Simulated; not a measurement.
# Bi2PrBrO4, a composed functional: a self-consistent calculation at fixed positions

Program: an electronic-structure code (development build), plane waves with its own PAW datasets. The cell matches entry 1526509 of the Crystallography Open Database, at 1.023 times its volume per atom.

## Input

Lengths are in Å, energies in eV and positions fractional. Keys for the starting density, mixing and convergence are left out.

```yaml
crystal:
  lattice:
    - [3.96713, 0.0, 0.0]
    - [0.0, 3.96713, 0.0]
    - [0.0, 0.0, 9.300463]
  atoms:
    - { symbol: Bi, position: [0.5, 0.5, 0.7234] }
    - { symbol: Bi, position: [0.5, 0.5, 0.2766] }
    - { symbol: Pr, position: [0.0, 0.0, 0.0] }
    - { symbol: Br, position: [0.0, 0.0, 0.5] }
    - { symbol: O, position: [0.5, 0.0, 0.84] }
    - { symbol: O, position: [0.0, 0.5, 0.84] }
    - { symbol: O, position: [0.5, 0.0, 0.16] }
    - { symbol: O, position: [0.0, 0.5, 0.16] }
kpoints:
  mp_grid: { grid: [5, 5, 2], shift: [0.5, 0.5, 0.5] }
magnetization:
  spin_polarized: false
scf:
  occupations: { method: fermi_dirac, width: 0.03 }
  lower_state_search: "off"
hamiltonian:
  pseudopotentials: { kind: paw }
  xc: { exchange: rpbe, correlation: lda }
basis:
  ecutwfc: 420
```

## Result

- Free energy: -37174.6466 eV per cell, -4646.8308 eV per atom (its zero depends on the PAW datasets)
- Energy extrapolated to zero smearing: -37174.6021 eV per cell
- Valence electrons: 74
- k-points at the start of the run: 6
- Spin: not polarised

Electrons near each atom are the smooth valence density's integral over a sphere (radii in Å: Bi 1.40, Pr 1.40, Br 1.40, O 0.95). The spheres may overlap, only waves up to 11 Å⁻¹ are summed, and the values aren't ionic charges.

| Atom | Electrons |
|---|---|
| Bi 1 | 12.69 |
| Bi 2 | 12.69 |
| Pr 3 | 10.39 |
| Br 4 | 6.14 |
| O 5 | 5.72 |
| O 6 | 5.72 |
| O 7 | 5.72 |
| O 8 | 5.72 |

Long-wave Fourier components of the smooth valence density, as its integral over the cell times exp(-iG·r), in electrons:

| h k l | d, Å | Re | Im |
|---|---|---|---|
| 0 0 1 | 9.300 | 13.2 | 0.00 |
| 0 0 2 | 4.650 | -16.2 | 0.00 |
| 0 1 0 | 3.967 | -7.73 | 0.00 |
| 1 0 0 | 3.967 | -7.73 | 0.00 |
| 0 1 1 | 3.649 | 6.46 | 0.00 |
| 0 1 -1 | 3.649 | 6.46 | 0.00 |
| 1 0 1 | 3.649 | 6.46 | 0.00 |
| 1 0 -1 | 3.649 | 6.46 | 0.00 |
| 0 0 3 | 3.100 | -7.90 | 0.00 |
| 0 1 2 | 3.018 | 23.6 | 0.00 |
| 0 1 -2 | 3.018 | 23.6 | 0.00 |
| 1 0 2 | 3.018 | 23.6 | 0.00 |
| 1 0 -2 | 3.018 | 23.6 | 0.00 |
| 1 1 0 | 2.805 | 4.80 | 0.00 |

A later search on this cell and these settings reached a state 4.1 meV per atom lower, so the state above isn't the ground state.
